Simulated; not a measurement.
# SiSe2, LDA: a self-consistent calculation at fixed positions

Program: an electronic-structure code (development build), plane waves with its own PAW datasets. The cell is a known structure type with other elements put in, then strained and with its atoms displaced. It was generated, and needn't be a real material.

## Input

Lengths are in Å, energies in eV and positions fractional. Keys for the starting density, mixing and convergence are left out.

```yaml
crystal:
  lattice:
    - [-3.341633, -0.141234, -0.020686]
    - [1.74441, -0.047214, 12.050516]
    - [1.794051, 3.02844, -0.018557]
  atoms:
    - { symbol: Si, position: [0.070989, 0.99463, 0.039277] }
    - { symbol: Se, position: [0.267674, 0.861436, 0.657809] }
    - { symbol: Se, position: [0.414121, 0.137288, 0.644282] }
kpoints:
  mp_grid: { grid: [6, 2, 6], shift: [0.0, 0.5, 0.5] }
magnetization:
  spin_polarized: false
scf:
  occupations: { method: gaussian, width: 0.1545 }
  lower_state_search: "off"
hamiltonian:
  pseudopotentials: { kind: paw }
  xc: lda
basis:
  ecutwfc: 420
```

## Result

- Free energy: -11374.7345 eV per cell, -3791.5782 eV per atom (its zero depends on the PAW datasets)
- Energy extrapolated to zero smearing: -11374.7268 eV per cell
- Valence electrons: 36
- k-points at the start of the run: 36
- Spin: not polarised

Electrons near each atom are the smooth valence density's integral over a sphere (radii in Å: Si 1.40, Se 1.40). The spheres may overlap, only waves up to 11 Å⁻¹ are summed, and the values aren't ionic charges.

| Atom | Electrons |
|---|---|
| Si 1 | 3.28 |
| Se 2 | 15.00 |
| Se 3 | 14.92 |

Long-wave Fourier components of the smooth valence density, as its integral over the cell times exp(-iG·r), in electrons:

| h k l | d, Å | Re | Im |
|---|---|---|---|
| 0 1 0 | 12.038 | 23.8 | 0.20 |
| 0 2 0 | 6.019 | -1.81 | 0.15 |
| 0 3 0 | 4.013 | -19.8 | -0.07 |
| 0 4 0 | 3.009 | -19.7 | -0.20 |
| 1 -1 -1 | 2.989 | -6.42 | 18.7 |
| 1 0 -1 | 2.988 | -6.04 | 17.5 |
| 0 0 1 | 2.950 | -11.6 | 17.3 |
| 0 1 -1 | 2.878 | -6.68 | -10.4 |
| 0 1 1 | 2.851 | -7.56 | 11.5 |
| 1 -2 -1 | 2.822 | -1.71 | 6.35 |
| 1 1 -1 | 2.818 | -0.77 | 3.80 |
| 1 -1 0 | 2.791 | -9.64 | -16.4 |
| 1 0 0 | 2.777 | -9.29 | -15.9 |
| 0 2 -1 | 2.670 | 2.98 | 3.48 |

This state isn't known to be the ground state.
